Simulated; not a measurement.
# K2Cl2O6, a composed functional: a self-consistent calculation at fixed positions

Program: an electronic-structure code (development build), plane waves with its own PAW datasets. The cell matches entry 2106873 of the Crystallography Open Database, at 1.050 times its volume per atom.

## Input

Lengths are in Å, energies in eV and positions fractional. Keys for the starting density, mixing and convergence are left out.

```yaml
crystal:
  lattice:
    - [4.705169, 0.0, 0.0]
    - [0.0, 5.658397, 0.0]
    - [2.231175, 0.0, 6.720505]
  atoms:
    - { symbol: K, position: [0.6469, 0.25, 0.7086] }
    - { symbol: K, position: [0.3531, 0.75, 0.2914] }
    - { symbol: Cl, position: [0.9465, 0.25, 0.1745] }
    - { symbol: Cl, position: [0.0535, 0.75, 0.8255] }
    - { symbol: O, position: [0.2844, 0.25, 0.1165] }
    - { symbol: O, position: [0.7156, 0.75, 0.8835] }
    - { symbol: O, position: [0.8399, 0.4639, 0.3057] }
    - { symbol: O, position: [0.1601, 0.9639, 0.6943] }
    - { symbol: O, position: [0.1601, 0.5361, 0.6943] }
    - { symbol: O, position: [0.8399, 0.0361, 0.3057] }
kpoints:
  mp_grid: { grid: [3, 2, 2], shift: [0, 0, 0] }
magnetization:
  spin_polarized: false
scf:
  occupations: { method: fermi_dirac }
hamiltonian:
  pseudopotentials: { kind: paw }
  xc: { preset: r2scan0, exx: 0.138 }
basis:
  ecutwfc: 500
```

## Result

The hybrid ran on the mesh above. Its free energy and density were then corrected to a 4×3×3 mesh, by adding the change that an r2SCAN run showed between the two meshes.

- Free energy: -8653.7596 eV per cell, -865.3760 eV per atom (its zero depends on the PAW datasets)
- Valence electrons: 68
- k-points at the start of the run: 8
- Spin: not polarised

Electrons near each atom are the smooth valence density's integral over a sphere (radii in Å: K 1.40, Cl 1.28, O 0.95). The spheres may overlap, only waves up to 11 Å⁻¹ are summed, and the values aren't ionic charges.

| Atom | Electrons |
|---|---|
| K 1 | 7.81 |
| K 2 | 7.81 |
| Cl 3 | 8.71 |
| Cl 4 | 8.71 |
| O 5 | 5.87 |
| O 6 | 5.87 |
| O 7 | 5.87 |
| O 8 | 5.87 |
| O 9 | 5.87 |
| O 10 | 5.87 |

Long-wave Fourier components of the smooth valence density, as its integral over the cell times exp(-iG·r), in electrons:

| h k l | d, Å | Re | Im |
|---|---|---|---|
| 0 0 1 | 6.721 | 2.00 | 0.00 |
| 1 0 0 | 4.465 | 9.88 | 0.00 |
| 1 0 1 | 4.415 | 2.98 | 0.00 |
| 0 1 1 | 4.329 | -6.95 | 0.00 |
| 0 1 -1 | 4.329 | 6.95 | 0.00 |
| 1 1 0 | 3.505 | 5.84 | 0.00 |
| 1 -1 0 | 3.505 | -5.84 | 0.00 |
| 1 1 1 | 3.481 | -23.1 | 0.00 |
| 1 -1 1 | 3.481 | 23.1 | 0.00 |
| 0 0 2 | 3.360 | -27.2 | 0.00 |
| 1 0 -1 | 3.274 | -2.72 | 0.00 |
| 1 0 2 | 3.216 | -18.7 | 0.00 |
| 0 1 2 | 2.889 | -15.7 | 0.00 |
| 0 1 -2 | 2.889 | 15.7 | 0.00 |

This state isn't known to be the ground state.
